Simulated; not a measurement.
# N2CTm2, r2SCAN: a self-consistent calculation at fixed positions

Program: an electronic-structure code (development build), plane waves with its own PAW datasets. The cell is a known structure type with other elements put in, at an estimated volume. It was generated, and needn't be a real material.

## Input

Lengths are in Å, energies in eV and positions fractional. Keys for the starting density, mixing and convergence are left out.

```yaml
crystal:
  lattice:
    - [0.0, 4.30098602, 0.0]
    - [4.30098602, 0.0, 0.0]
    - [2.15049351, 2.15049351, -5.05572932]
  atoms:
    - { symbol: "N", position: [0.1419, 0.1419, 0.7162] }
    - { symbol: "N", position: [0.8581, 0.8581, 0.2838] }
    - { symbol: C, position: [0.0, 0.0, 0.0] }
    - { symbol: Tm, position: [0.75, 0.25, 0.5] }
    - { symbol: Tm, position: [0.25, 0.75, 0.5] }
kpoints:
  mp_grid: { grid: [5, 5, 4], shift: [0.0, 0.0, 0.0] }
magnetization:
  spin_polarized: false
scf:
  occupations: { method: fermi_dirac }
  lower_state_search: standard
hamiltonian:
  pseudopotentials: { kind: paw }
  xc: r2scan
basis:
  ecutwfc: 500
```

## Result

- Free energy: -26865.4254 eV per cell, -5373.0851 eV per atom (its zero depends on the PAW datasets)
- Energy extrapolated to zero smearing: -26865.1965 eV per cell
- Valence electrons: 60
- k-points at the start of the run: 33
- Spin: not polarised

Electrons near each atom are the smooth valence density's integral over a sphere (radii in Å: N 1.02, C 1.06, Tm 1.40). The spheres may overlap, only waves up to 11 Å⁻¹ are summed, and the values aren't ionic charges.

| Atom | Electrons |
|---|---|
| N 1 | 5.06 |
| N 2 | 5.06 |
| C 3 | 4.07 |
| Tm 4 | 21.14 |
| Tm 5 | 21.14 |

Long-wave Fourier components of the smooth valence density, as its integral over the cell times exp(-iG·r), in electrons:

| h k l | d, Å | Re | Im |
|---|---|---|---|
| 0 0 1 | 5.056 | -37.9 | 0.00 |
| 0 1 0 | 3.958 | 7.79 | 0.00 |
| 0 1 1 | 3.958 | 7.79 | 0.00 |
| 1 0 0 | 3.958 | 7.79 | 0.00 |
| 1 0 1 | 3.958 | 7.79 | 0.00 |
| 1 1 1 | 3.041 | -22.8 | 0.00 |
| 1 -1 0 | 3.041 | -22.8 | 0.00 |
| 0 1 2 | 2.653 | -3.79 | 0.00 |
| 1 0 2 | 2.653 | -3.79 | 0.00 |
| 0 1 -1 | 2.653 | -3.79 | 0.00 |
| 1 0 -1 | 2.653 | -3.79 | 0.00 |
| 1 1 0 | 2.606 | 29.6 | 0.00 |
| 1 1 2 | 2.606 | 29.6 | 0.00 |
| 1 -1 1 | 2.606 | 29.6 | 0.00 |

This state isn't known to be the ground state.
